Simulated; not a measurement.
# AuMg, PBE: a self-consistent calculation at fixed positions

Program: an electronic-structure code (development build), plane waves with its own PAW datasets. The cell is strained, with displaced atoms. It was generated, and needn't be a real material.

## Input

Lengths are in Å, energies in eV and positions fractional. Keys for the starting density, mixing and convergence are left out.

```yaml
crystal:
  lattice:
    - [3.164692, 0.021581, 0.061888]
    - [0.021581, 3.288936, 0.043057]
    - [0.061888, 0.043057, 3.294813]
  atoms:
    - { symbol: Au, position: [0.939142, 0.043389, 0.913591] }
    - { symbol: Mg, position: [0.491214, 0.484873, 0.447822] }
kpoints:
  mp_grid: { grid: [6, 6, 6], shift: [0.0, 0.0, 0.0] }
magnetization:
  spin_polarized: false
scf:
  occupations: { method: gaussian, width: 0.0517 }
  lower_state_search: "off"
hamiltonian:
  pseudopotentials: { kind: paw }
  xc: pbe
basis:
  ecutwfc: 420
```

## Result

- Free energy: -15074.1149 eV per cell, -7537.0575 eV per atom (its zero depends on the PAW datasets)
- Energy extrapolated to zero smearing: -15074.1142 eV per cell
- Valence electrons: 29
- k-points at the start of the run: 112
- Spin: not polarised

Electrons near each atom are the smooth valence density's integral over a sphere (radii in Å: Au 1.40, Mg 1.40). The spheres may overlap, only waves up to 11 Å⁻¹ are summed, and the values aren't ionic charges.

| Atom | Electrons |
|---|---|
| Au 1 | 17.94 |
| Mg 2 | 9.19 |

Long-wave Fourier components of the smooth valence density, as its integral over the cell times exp(-iG·r), in electrons:

| h k l | d, Å | Re | Im |
|---|---|---|---|
| 0 0 1 | 3.292 | 3.82 | 4.17 |
| 0 1 0 | 3.288 | 4.81 | -4.15 |
| 1 0 0 | 3.163 | 4.12 | 4.21 |
| 0 1 1 | 2.357 | 14.4 | 4.98 |
| 1 0 1 | 2.325 | 11.1 | 9.37 |
| 0 1 -1 | 2.297 | 12.0 | -7.73 |
| 1 1 0 | 2.294 | 14.7 | 1.87 |
| 1 -1 0 | 2.265 | 12.9 | 4.92 |
| 1 0 -1 | 2.239 | 14.1 | -2.98 |
| 1 1 1 | 1.924 | 0.21 | 1.39 |
| 1 -1 1 | 1.874 | -3.02 | 4.24 |
| 1 -1 -1 | 1.858 | 0.98 | 2.66 |
| 1 1 -1 | 1.843 | 0.12 | -1.57 |
| 0 0 2 | 1.646 | 6.17 | 7.26 |

This state isn't known to be the ground state.
